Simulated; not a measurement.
# Ni2As2, ωPBEh: a self-consistent calculation at fixed positions

Program: an electronic-structure code (development build), plane waves with its own PAW datasets. The cell is a known structure type with other elements put in, at an estimated volume. It was generated, and needn't be a real material.

## Input

Lengths are in Å, energies in eV and positions fractional. Keys for the starting density, mixing and convergence are left out.

```yaml
crystal:
  lattice:
    - [0.0, 3.287384, 0.0]
    - [3.287384, 0.0, 0.0]
    - [1.643692, 1.643692, -5.625629]
  atoms:
    - { symbol: Ni, position: [0.0, 0.0, 0.0], spin: 2.0 }
    - { symbol: Ni, position: [0.75, 0.25, 0.5], spin: 2.0 }
    - { symbol: As, position: [0.5, 0.5, 0.0] }
    - { symbol: As, position: [0.25, 0.75, 0.5] }
kpoints:
  mp_grid: { grid: [6, 6, 3], shift: [0, 0, 0] }
magnetization:
  spin_polarized: true
scf:
  occupations: { method: fermi_dirac }
hamiltonian:
  pseudopotentials: { kind: paw }
  xc: wpbeh
basis:
  ecutwfc: 420
```

## Result

- Free energy: -21389.5942 eV per cell, -5347.3985 eV per atom (its zero depends on the PAW datasets)
- Energy extrapolated to zero smearing: -21389.5692 eV per cell
- Valence electrons: 66
- k-points at the start of the run: 34
- Spin: collinear
- Total spin moment of the cell: about 0.9 μB

Electrons near each atom are the smooth valence density's integral over a sphere (radii in Å: Ni 1.38, As 1.40). The spheres may overlap, only waves up to 11 Å⁻¹ are summed, and the values aren't ionic charges. The spin moments are the program's own, from other spheres that don't overlap.

| Atom | Electrons | Spin moment, μB |
|---|---|---|
| Ni 1 | 17.87 | 0.48 |
| Ni 2 | 17.87 | 0.48 |
| As 3 | 14.16 | -0.02 |
| As 4 | 14.16 | -0.02 |

Long-wave Fourier components of the smooth valence density, as the integral over the cell of the density times exp(-iG·r), in electrons:

| h k l | d, Å | Re | Im |
|---|---|---|---|
| 0 1 0 | 3.155 | 3.68 | -3.68 |
| 0 1 1 | 3.155 | 3.68 | 3.68 |
| 1 0 0 | 3.155 | 3.68 | 3.68 |
| 1 0 1 | 3.155 | 3.68 | -3.68 |
| 0 0 2 | 2.813 | 45.7 | 0.00 |
| 0 1 2 | 2.472 | 3.58 | -3.58 |
| 0 1 -1 | 2.472 | 3.59 | 3.59 |
| 1 0 2 | 2.472 | 3.58 | 3.58 |
| 1 0 -1 | 2.472 | 3.59 | -3.59 |
| 1 1 0 | 2.148 | 37.5 | 0.00 |
| 1 1 2 | 2.148 | 37.5 | 0.00 |
| 1 -1 1 | 2.148 | 37.5 | 0.00 |
| 1 -1 -1 | 2.148 | 37.5 | 0.00 |
| 0 1 3 | 1.857 | 3.15 | 3.15 |

This state isn't known to be the ground state.
